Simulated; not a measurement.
# Y2Ir3, PBE: a self-consistent calculation at fixed positions

Program: an electronic-structure code (development build), plane waves with its own PAW datasets. The cell is a crystal's, with a point defect. It was generated, and needn't be a real material.

## Input

Lengths are in Å, energies in eV and positions fractional. Keys for the starting density, mixing and convergence are left out.

```yaml
crystal:
  lattice:
    - [0.007122, 3.812819, 3.655442]
    - [3.722887, -0.022077, 3.684641]
    - [3.75804, 3.877171, -0.05723]
  atoms:
    - { symbol: "Y", position: [0.015388, 0.995529, 0.020085] }
    - { symbol: "Y", position: [0.22616, 0.282242, 0.246495] }
    - { symbol: Ir, position: [0.558291, 0.677483, 0.696349] }
    - { symbol: Ir, position: [0.155728, 0.618287, 0.645448] }
    - { symbol: Ir, position: [0.660843, 0.592351, 0.137639] }
kpoints:
  mp_grid: { grid: [4, 4, 4], shift: [0.5, 0.0, 0.5] }
magnetization:
  spin_polarized: false
scf:
  occupations: { method: cold, width: 0.0869 }
  lower_state_search: "off"
hamiltonian:
  pseudopotentials: { kind: paw }
  xc: pbe
basis:
  ecutwfc: 420
```

## Result

- Free energy: -43504.7134 eV per cell, -8700.9427 eV per atom (its zero depends on the PAW datasets)
- Energy extrapolated to zero smearing: -43504.7130 eV per cell
- Valence electrons: 73
- k-points at the start of the run: 32
- Spin: not polarised

Electrons near each atom are the smooth valence density's integral over a sphere (radii in Å: Y 1.40, Ir 1.40). The spheres may overlap, only waves up to 11 Å⁻¹ are summed, and the values aren't ionic charges.

| Atom | Electrons |
|---|---|
| Y 1 | 9.03 |
| Y 2 | 8.99 |
| Ir 3 | 16.11 |
| Ir 4 | 16.05 |
| Ir 5 | 16.05 |

Long-wave Fourier components of the smooth valence density, as its integral over the cell times exp(-iG·r), in electrons:

| h k l | d, Å | Re | Im |
|---|---|---|---|
| 0 0 1 | 4.404 | 3.68 | 4.48 |
| 0 1 0 | 4.350 | -20.4 | 20.7 |
| 1 1 1 | 4.316 | -2.20 | -3.31 |
| 1 0 0 | 4.306 | -3.42 | -3.07 |
| 1 0 1 | 3.855 | 7.17 | 8.25 |
| 0 1 1 | 3.737 | -10.9 | -7.87 |
| 1 1 0 | 3.698 | 2.62 | -11.9 |
| 0 1 -1 | 2.700 | 17.9 | -0.24 |
| 1 1 2 | 2.698 | 2.25 | 3.02 |
| 1 -1 0 | 2.668 | 14.4 | 5.32 |
| 2 1 1 | 2.639 | 0.57 | -0.23 |
| 1 0 -1 | 2.638 | -2.65 | 9.21 |
| 1 2 1 | 2.619 | 18.6 | 2.56 |
| 1 0 2 | 2.333 | 9.82 | 5.10 |

This state isn't known to be the ground state.
